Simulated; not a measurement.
# ZnHO6Sr2, PBE: a self-consistent calculation at fixed positions

Program: an electronic-structure code (development build), plane waves with its own PAW datasets. The cell is a known structure type with other elements put in, then strained and with its atoms displaced. It was generated, and needn't be a real material.

## Input

Lengths are in Å, energies in eV and positions fractional. Keys for the starting density, mixing and convergence are left out.

```yaml
crystal:
  lattice:
    - [0.000227, 3.936789, 3.92394]
    - [3.926468, 6.2e-05, 3.924105]
    - [3.921462, 3.931949, 0.005067]
  atoms:
    - { symbol: Zn, position: [0.500667, 0.491946, 0.506669] }
    - { symbol: H, position: [0.007864, 0.991314, 0.99409] }
    - { symbol: O, position: [0.714032, 0.286426, 0.282218] }
    - { symbol: O, position: [0.270355, 0.729287, 0.273776] }
    - { symbol: O, position: [0.277286, 0.723468, 0.727468] }
    - { symbol: O, position: [0.718275, 0.266944, 0.730334] }
    - { symbol: O, position: [0.2721, 0.272124, 0.735967] }
    - { symbol: O, position: [0.739092, 0.707418, 0.279051] }
    - { symbol: Sr, position: [0.249027, 0.257296, 0.253088] }
    - { symbol: Sr, position: [0.752242, 0.753998, 0.74845] }
kpoints:
  mp_grid: { grid: [4, 4, 4], shift: [0.5, 0.0, 0.5] }
magnetization:
  spin_polarized: false
scf:
  occupations: { method: fermi_dirac }
  lower_state_search: "off"
hamiltonian:
  pseudopotentials: { kind: paw }
  xc: pbe
basis:
  ecutwfc: 420
```

## Result

- Free energy: -13819.6356 eV per cell, -1381.9636 eV per atom (its zero depends on the PAW datasets)
- Energy extrapolated to zero smearing: -13819.5108 eV per cell
- Valence electrons: 69
- k-points at the start of the run: 32
- Spin: not polarised

Electrons near each atom are the smooth valence density's integral over a sphere (radii in Å: Zn 1.40, H 0.66, O 0.95, Sr 1.40). The spheres may overlap, only waves up to 11 Å⁻¹ are summed, and the values aren't ionic charges.

| Atom | Electrons |
|---|---|
| Zn 1 | 14.76 |
| H 2 | 0.32 |
| O 3 | 5.59 |
| O 4 | 5.51 |
| O 5 | 5.54 |
| O 6 | 5.56 |
| O 7 | 5.54 |
| O 8 | 5.53 |
| Sr 9 | 8.01 |
| Sr 10 | 8.01 |

Long-wave Fourier components of the smooth valence density, as its integral over the cell times exp(-iG·r), in electrons:

| h k l | d, Å | Re | Im |
|---|---|---|---|
| 1 1 1 | 4.536 | -14.5 | 0.00 |
| 0 1 0 | 4.536 | -14.7 | -0.54 |
| 1 0 0 | 4.536 | -13.9 | -0.09 |
| 0 0 1 | 4.528 | -14.0 | 0.58 |
| 1 0 1 | 3.934 | 8.32 | -1.43 |
| 0 1 1 | 3.924 | 8.62 | 1.38 |
| 1 1 0 | 3.921 | 8.39 | 1.08 |
| 1 -1 0 | 2.780 | 9.11 | -1.69 |
| 2 1 1 | 2.779 | 9.07 | -0.59 |
| 1 1 2 | 2.777 | 9.09 | -0.88 |
| 0 1 -1 | 2.776 | 8.99 | -0.62 |
| 1 2 1 | 2.776 | 9.30 | 0.35 |
| 1 0 -1 | 2.772 | 8.99 | 0.12 |
| 2 0 1 | 2.373 | -5.68 | 0.54 |

This state isn't known to be the ground state.
